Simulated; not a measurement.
# Ca6N2As2, r2SCAN: a self-consistent calculation at fixed positions

Program: an electronic-structure code (development build), plane waves with its own PAW datasets. The cell is a slab in vacuum. It was generated, and needn't be a real material.

## Input

Lengths are in Å, energies in eV and positions fractional. Keys for the starting density, mixing and convergence are left out.

```yaml
crystal:
  lattice:
    - [4.617959, 0.0, 0.0]
    - [-0.07952, -4.620041, 0.0]
    - [0.0, 0.0, 24.08892755]
  atoms:
    - { symbol: Ca, position: [0.503407, 0.467983, 0.45482945] }
    - { symbol: Ca, position: [0.489939, 0.510197, 0.64714079] }
    - { symbol: Ca, position: [0.516016, 0.003125, 0.35762617] }
    - { symbol: Ca, position: [0.48909, 0.038216, 0.54801743] }
    - { symbol: Ca, position: [0.974276, 0.488664, 0.36066441] }
    - { symbol: Ca, position: [0.00362, 0.522983, 0.55111485] }
    - { symbol: "N", position: [0.503379, 0.473248, 0.35285921] }
    - { symbol: "N", position: [0.498144, 0.507373, 0.55490961] }
    - { symbol: As, position: [0.99455, 0.019895, 0.45534353] }
    - { symbol: As, position: [0.984979, 0.020891, 0.64636562] }
kpoints:
  mp_grid: { grid: [4, 4, 1], shift: [0.5, 0.0, 0.0] }
magnetization:
  spin_polarized: false
scf:
  occupations: { method: fermi_dirac }
  lower_state_search: "off"
hamiltonian:
  pseudopotentials: { kind: paw }
  xc: r2scan
efield:
  axis: 3
  dipole_correction: true
  amplitude: -0.268
basis:
  ecutwfc: 500
```

## Result

- Free energy: -21438.1191 eV per cell, -2143.8119 eV per atom (its zero depends on the PAW datasets)
- Energy extrapolated to zero smearing: -21438.0726 eV per cell
- Valence electrons: 100
- k-points at the start of the run: 8
- Spin: not polarised

Electrons near each atom are the smooth valence density's integral over a sphere (radii in Å: Ca 1.40, N 1.02, As 1.40). The spheres may overlap, only waves up to 11 Å⁻¹ are summed, and the values aren't ionic charges.

| Atom | Electrons |
|---|---|
| Ca 1 | 8.59 |
| Ca 2 | 8.49 |
| Ca 3 | 8.65 |
| Ca 4 | 8.70 |
| Ca 5 | 8.66 |
| Ca 6 | 8.65 |
| N 7 | 4.83 |
| N 8 | 4.94 |
| As 9 | 14.11 |
| As 10 | 13.96 |

Long-wave Fourier components of the smooth valence density, as its integral over the cell times exp(-iG·r), in electrons:

| h k l | d, Å | Re | Im |
|---|---|---|---|
| 0 0 1 | 24.089 | -77.8 | 1.43 |
| 0 0 2 | 12.044 | 28.1 | -1.28 |
| 0 0 3 | 8.030 | 13.5 | -0.29 |
| 0 0 4 | 6.022 | -22.7 | 1.61 |
| 0 0 5 | 4.818 | 4.40 | -1.35 |
| 0 1 0 | 4.620 | 1.14 | -6.25 |
| 1 0 0 | 4.617 | 1.12 | 2.62 |
| 0 1 1 | 4.537 | -1.90 | 9.74 |
| 0 1 -1 | 4.537 | -0.03 | 0.32 |
| 1 0 1 | 4.535 | 0.26 | 3.74 |
| 1 0 -1 | 4.535 | -2.46 | -6.93 |
| 0 1 2 | 4.314 | 2.31 | -5.79 |
| 0 1 -2 | 4.314 | -0.97 | 1.21 |
| 1 0 2 | 4.311 | -1.01 | -4.75 |

This state isn't known to be the ground state.
